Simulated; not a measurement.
# Sr, PBEsol: a self-consistent calculation at fixed positions

Program: an electronic-structure code (development build), plane waves with its own PAW datasets. The cell is a known structure type with other elements put in, then strained and with its atoms displaced. It was generated, and needn't be a real material.

## Input

Lengths are in Å, energies in eV and positions fractional. Keys for the starting density, mixing and convergence are left out.

```yaml
crystal:
  lattice:
    - [-5.208703, -0.031685, -0.033371]
    - [0.022892, 0.015594, 3.670128]
    - [0.031735, 3.398796, 1.849621]
  atoms:
    - { symbol: Sr, position: [0.008063, 0.020271, 0.998943] }
kpoints:
  mp_grid: { grid: [4, 6, 5], shift: [0.5, 0.0, 0.5] }
magnetization:
  spin_polarized: false
scf:
  occupations: { method: cold, width: 0.0192 }
  lower_state_search: "off"
hamiltonian:
  pseudopotentials: { kind: paw }
  xc: pbesol
basis:
  ecutwfc: 420
```

## Result

- Free energy: -3491.5903 eV per cell, -3491.5903 eV per atom (its zero depends on the PAW datasets)
- Energy extrapolated to zero smearing: -3491.5903 eV per cell
- Valence electrons: 10
- k-points at the start of the run: 60
- Spin: not polarised

Electrons near each atom are the smooth valence density's integral over a sphere (radii in Å: Sr 1.40). The spheres may overlap, only waves up to 11 Å⁻¹ are summed, and the values aren't ionic charges.

| Atom | Electrons |
|---|---|
| Sr 1 | 8.00 |

Long-wave Fourier components of the smooth valence density, as its integral over the cell times exp(-iG·r), in electrons:

| h k l | d, Å | Re | Im |
|---|---|---|---|
| 1 0 0 | 5.208 | 7.26 | -0.37 |
| 0 0 1 | 3.391 | 5.09 | 0.03 |
| 0 1 1 | 3.239 | 4.85 | -0.59 |
| 0 1 0 | 3.216 | 4.82 | -0.62 |
| 1 0 -1 | 2.857 | 4.32 | -0.25 |
| 1 0 1 | 2.826 | 4.27 | -0.19 |
| 1 -1 -1 | 2.771 | 4.15 | 0.29 |
| 1 -1 0 | 2.743 | 4.10 | 0.32 |
| 1 1 0 | 2.730 | 4.03 | -0.72 |
| 1 1 1 | 2.730 | 4.03 | -0.70 |
| 2 0 0 | 2.604 | 4.02 | -0.41 |
| 2 0 -1 | 2.077 | 2.56 | -0.28 |
| 2 0 1 | 2.053 | 2.49 | -0.24 |
| 2 -1 -1 | 2.046 | 2.47 | 0.05 |

This state isn't known to be the ground state.
